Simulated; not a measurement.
# Ca2Ti2Si2O10, a composed functional: a self-consistent calculation at fixed positions

Program: an electronic-structure code (development build), plane waves with its own PAW datasets. The cell matches entry 9000513 of the Crystallography Open Database, at 0.983 times its volume per atom.

## Input

Lengths are in Å, energies in eV and positions fractional. Keys for the starting density, mixing and convergence are left out.

```yaml
crystal:
  lattice:
    - [-7.04213863, 0.0, 0.0]
    - [-1.31010822, -4.35125226, 3.00587866]
    - [-1.31010822, 4.35125226, 3.00587866]
  atoms:
    - { symbol: Ca, position: [0.75, 0.8309, 0.6691] }
    - { symbol: Ca, position: [0.25, 0.1691, 0.3309] }
    - { symbol: Ti, position: [0.5, 0.5, 0.0] }
    - { symbol: Ti, position: [0.0, 0.5, 0.0] }
    - { symbol: Si, position: [0.25, 0.8172, 0.6828] }
    - { symbol: Si, position: [0.75, 0.1828, 0.3172] }
    - { symbol: O, position: [0.25, 0.429, 0.071] }
    - { symbol: O, position: [0.75, 0.571, 0.929] }
    - { symbol: O, position: [0.0907, 0.1174, 0.7508] }
    - { symbol: O, position: [0.4093, 0.7492, 0.3826] }
    - { symbol: O, position: [0.9093, 0.8826, 0.2492] }
    - { symbol: O, position: [0.5907, 0.2508, 0.6174] }
    - { symbol: O, position: [0.6183, 0.1881, 0.1083] }
    - { symbol: O, position: [0.8817, 0.3917, 0.3119] }
    - { symbol: O, position: [0.3817, 0.8119, 0.8917] }
    - { symbol: O, position: [0.1183, 0.6083, 0.6881] }
kpoints:
  mp_grid: { grid: [3, 4, 4], shift: [0.0, 0.5, 0.5] }
magnetization:
  spin_polarized: false
scf:
  occupations: { method: fermi_dirac, width: 0.0815 }
  lower_state_search: "off"
hamiltonian:
  pseudopotentials: { kind: paw }
  xc: { exchange: { slater: 0.14, pbe: 0.86 }, correlation: pbe }
basis:
  ecutwfc: 420
```

## Result

- Free energy: -15524.6817 eV per cell, -970.2926 eV per atom (its zero depends on the PAW datasets)
- Energy extrapolated to zero smearing: -15524.6817 eV per cell
- Valence electrons: 112
- k-points at the start of the run: 16
- Spin: not polarised

Electrons near each atom are the smooth valence density's integral over a sphere (radii in Å: Ca 1.40, Ti 1.40, Si 1.40, O 0.95). The spheres may overlap, only waves up to 11 Å⁻¹ are summed, and the values aren't ionic charges.

| Atom | Electrons |
|---|---|
| Ca 1 | 8.54 |
| Ca 2 | 8.54 |
| Ti 3 | 12.02 |
| Ti 4 | 12.02 |
| Si 5 | 7.23 |
| Si 6 | 7.23 |
| O 7 | 5.78 |
| O 8 | 5.78 |
| O 9 | 5.84 |
| O 10 | 5.84 |
| O 11 | 5.84 |
| O 12 | 5.84 |
| O 13 | 5.85 |
| O 14 | 5.85 |
| O 15 | 5.85 |
| O 16 | 5.85 |

Long-wave Fourier components of the smooth valence density, as its integral over the cell times exp(-iG·r), in electrons:

| h k l | d, Å | Re | Im |
|---|---|---|---|
| 0 0 1 | 4.946 | 15.9 | 0.00 |
| 0 1 0 | 4.946 | -15.9 | 0.00 |
| 1 1 0 | 4.752 | -2.96 | 0.00 |
| 1 0 1 | 4.752 | -2.96 | 0.00 |
| 0 1 -1 | 4.351 | -10.1 | 0.00 |
| 1 1 -1 | 3.608 | -0.53 | 0.00 |
| 1 -1 1 | 3.608 | 0.53 | 0.00 |
| 1 0 -1 | 3.421 | -1.45 | 0.00 |
| 1 -1 0 | 3.421 | -1.45 | 0.00 |
| 2 0 1 | 3.233 | 27.8 | 0.00 |
| 2 1 0 | 3.233 | -27.8 | 0.00 |
| 2 0 0 | 3.228 | 0.75 | 0.00 |
| 0 1 1 | 3.006 | -29.4 | 0.00 |
| 2 1 1 | 2.836 | 7.03 | 0.00 |

This state isn't known to be the ground state.
